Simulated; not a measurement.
# Br8Pa2, PBE: a self-consistent calculation at fixed positions

Program: an electronic-structure code (development build), plane waves with its own PAW datasets. The cell is a known structure type with other elements put in, at an estimated volume. It was generated, and needn't be a real material.

## Input

Lengths are in Å, energies in eV and positions fractional. Keys for the starting density, mixing and convergence are left out.

```yaml
crystal:
  lattice:
    - [-4.339103, 4.339103, 3.874995]
    - [4.339103, -4.339103, 3.874995]
    - [4.339103, 4.339103, -3.874995]
  atoms:
    - { symbol: Br, position: [0.352, 0.795, 0.557] }
    - { symbol: Br, position: [0.795, 0.738, 0.443] }
    - { symbol: Br, position: [0.738, 0.795, 0.943] }
    - { symbol: Br, position: [0.795, 0.352, 0.057] }
    - { symbol: Br, position: [0.648, 0.205, 0.443] }
    - { symbol: Br, position: [0.205, 0.648, 0.943] }
    - { symbol: Br, position: [0.262, 0.205, 0.057] }
    - { symbol: Br, position: [0.205, 0.262, 0.557] }
    - { symbol: Pa, position: [0.125, 0.875, 0.25] }
    - { symbol: Pa, position: [0.875, 0.125, 0.75] }
kpoints:
  mp_grid: { grid: [3, 3, 3], shift: [0.5, 0.5, 0.5] }
magnetization:
  spin_polarized: false
scf:
  occupations: { method: cold, width: 0.0151 }
  lower_state_search: "off"
hamiltonian:
  pseudopotentials: { kind: paw }
  xc: pbe
basis:
  ecutwfc: 420
```

## Result

- Free energy: -49574.5241 eV per cell, -4957.4524 eV per atom (its zero depends on the PAW datasets)
- Energy extrapolated to zero smearing: -49574.5242 eV per cell
- Valence electrons: 82
- k-points at the start of the run: 6
- Spin: not polarised

Electrons near each atom are the smooth valence density's integral over a sphere (radii in Å: Br 1.40, Pa 1.40). The spheres may overlap, only waves up to 11 Å⁻¹ are summed, and the values aren't ionic charges.

| Atom | Electrons |
|---|---|
| Br 1 | 6.16 |
| Br 2 | 6.16 |
| Br 3 | 6.16 |
| Br 4 | 6.16 |
| Br 5 | 6.16 |
| Br 6 | 6.16 |
| Br 7 | 6.16 |
| Br 8 | 6.16 |
| Pa 9 | 9.72 |
| Pa 10 | 9.72 |

Long-wave Fourier components of the smooth valence density, as its integral over the cell times exp(-iG·r), in electrons:

| h k l | d, Å | Re | Im |
|---|---|---|---|
| 0 1 0 | 5.780 | 12.1 | 0.00 |
| 0 1 -1 | 5.780 | -12.1 | 0.00 |
| 1 0 0 | 5.780 | 12.1 | 0.00 |
| 1 0 -1 | 5.780 | 12.1 | 0.00 |
| 1 -1 1 | 4.339 | -19.4 | 0.00 |
| 1 -1 -1 | 4.339 | 19.4 | 0.00 |
| 1 0 -2 | 3.470 | -0.43 | 0.00 |
| 1 -2 0 | 3.470 | -0.43 | 0.00 |
| 1 -2 1 | 3.470 | -0.43 | 0.00 |
| 2 -1 0 | 3.470 | -0.43 | 0.00 |
| 2 -1 -1 | 3.470 | 0.43 | 0.00 |
| 0 1 1 | 3.470 | 0.43 | 0.00 |
| 0 1 -2 | 3.470 | -0.43 | 0.00 |
| 1 0 1 | 3.470 | -0.43 | 0.00 |

This state isn't known to be the ground state.
